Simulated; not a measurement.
# Ag2Cd4Ga2S8, PBE: a self-consistent calculation at fixed positions

Program: an electronic-structure code (development build), plane waves with its own PAW datasets. The cell is strained, with displaced atoms. It was generated, and needn't be a real material.

## Input

Lengths are in Å, energies in eV and positions fractional. Keys for the starting density, mixing and convergence are left out.

```yaml
crystal:
  lattice:
    - [7.86668, 0.044966, -0.034086]
    - [0.038336, 6.788676, 0.056467]
    - [-0.027645, 0.053717, 6.313888]
  atoms:
    - { symbol: Ag, position: [0.999716, 0.33757, 0.516627] }
    - { symbol: Ag, position: [0.501654, 0.666153, 0.003011] }
    - { symbol: Cd, position: [0.260064, 0.858032, 0.519124] }
    - { symbol: Cd, position: [0.262622, 0.198724, 0.032265] }
    - { symbol: Cd, position: [0.765492, 0.824397, 0.512423] }
    - { symbol: Cd, position: [0.74635, 0.186815, 0.023815] }
    - { symbol: Ga, position: [0.503564, 0.345499, 0.503033] }
    - { symbol: Ga, position: [0.997575, 0.657111, 0.015937] }
    - { symbol: S, position: [0.258715, 0.182421, 0.38534] }
    - { symbol: S, position: [0.210726, 0.837814, 0.891304] }
    - { symbol: S, position: [0.743908, 0.150534, 0.362403] }
    - { symbol: S, position: [0.753504, 0.824514, 0.884264] }
    - { symbol: S, position: [0.008332, 0.669742, 0.380723] }
    - { symbol: S, position: [0.509431, 0.327055, 0.848945] }
    - { symbol: S, position: [0.509473, 0.644722, 0.40174] }
    - { symbol: S, position: [0.993716, 0.369742, 0.893068] }
kpoints:
  mp_grid: { grid: [3, 3, 3], shift: [0.5, 0.5, 0.5] }
magnetization:
  spin_polarized: false
scf:
  occupations: { method: fermi_dirac }
  lower_state_search: "off"
hamiltonian:
  pseudopotentials: { kind: paw }
  xc: pbe
basis:
  ecutwfc: 420
```

## Result

- Free energy: -62987.5848 eV per cell, -3936.7241 eV per atom (its zero depends on the PAW datasets)
- Energy extrapolated to zero smearing: -62987.5848 eV per cell
- Valence electrons: 192
- k-points at the start of the run: 14
- Spin: not polarised

Electrons near each atom are the smooth valence density's integral over a sphere (radii in Å: Ag 1.40, Cd 1.40, Ga 1.40, S 1.32). The spheres may overlap, only waves up to 11 Å⁻¹ are summed, and the values aren't ionic charges.

| Atom | Electrons |
|---|---|
| Ag 1 | 18.23 |
| Ag 2 | 18.14 |
| Cd 3 | 18.92 |
| Cd 4 | 18.96 |
| Cd 5 | 19.06 |
| Cd 6 | 19.14 |
| Ga 7 | 12.42 |
| Ga 8 | 12.49 |
| S 9 | 5.64 |
| S 10 | 5.46 |
| S 11 | 5.63 |
| S 12 | 5.51 |
| S 13 | 5.55 |
| S 14 | 5.60 |
| S 15 | 5.55 |
| S 16 | 5.61 |

Long-wave Fourier components of the smooth valence density, as the integral over the cell of the density times exp(-iG·r), in electrons:

| h k l | d, Å | Re | Im |
|---|---|---|---|
| 1 0 0 | 7.866 | -0.30 | 1.44 |
| 0 1 0 | 6.788 | 0.04 | -2.85 |
| 0 0 1 | 6.313 | -0.60 | -1.93 |
| 1 1 0 | 5.168 | -3.42 | -6.68 |
| 1 -1 0 | 5.110 | 2.09 | 2.85 |
| 1 0 -1 | 4.945 | -9.77 | 0.17 |
| 1 0 1 | 4.902 | -10.2 | 1.65 |
| 0 1 1 | 4.662 | -11.3 | -13.7 |
| 0 1 -1 | 4.584 | 0.59 | -11.0 |
| 1 1 1 | 4.013 | 6.65 | 5.30 |
| 1 -1 -1 | 4.008 | 0.20 | 3.40 |
| 1 1 -1 | 3.985 | 1.37 | 3.08 |
| 1 -1 1 | 3.937 | 0.53 | 1.28 |
| 2 0 0 | 3.933 | -11.3 | 3.82 |

This state isn't known to be the ground state.
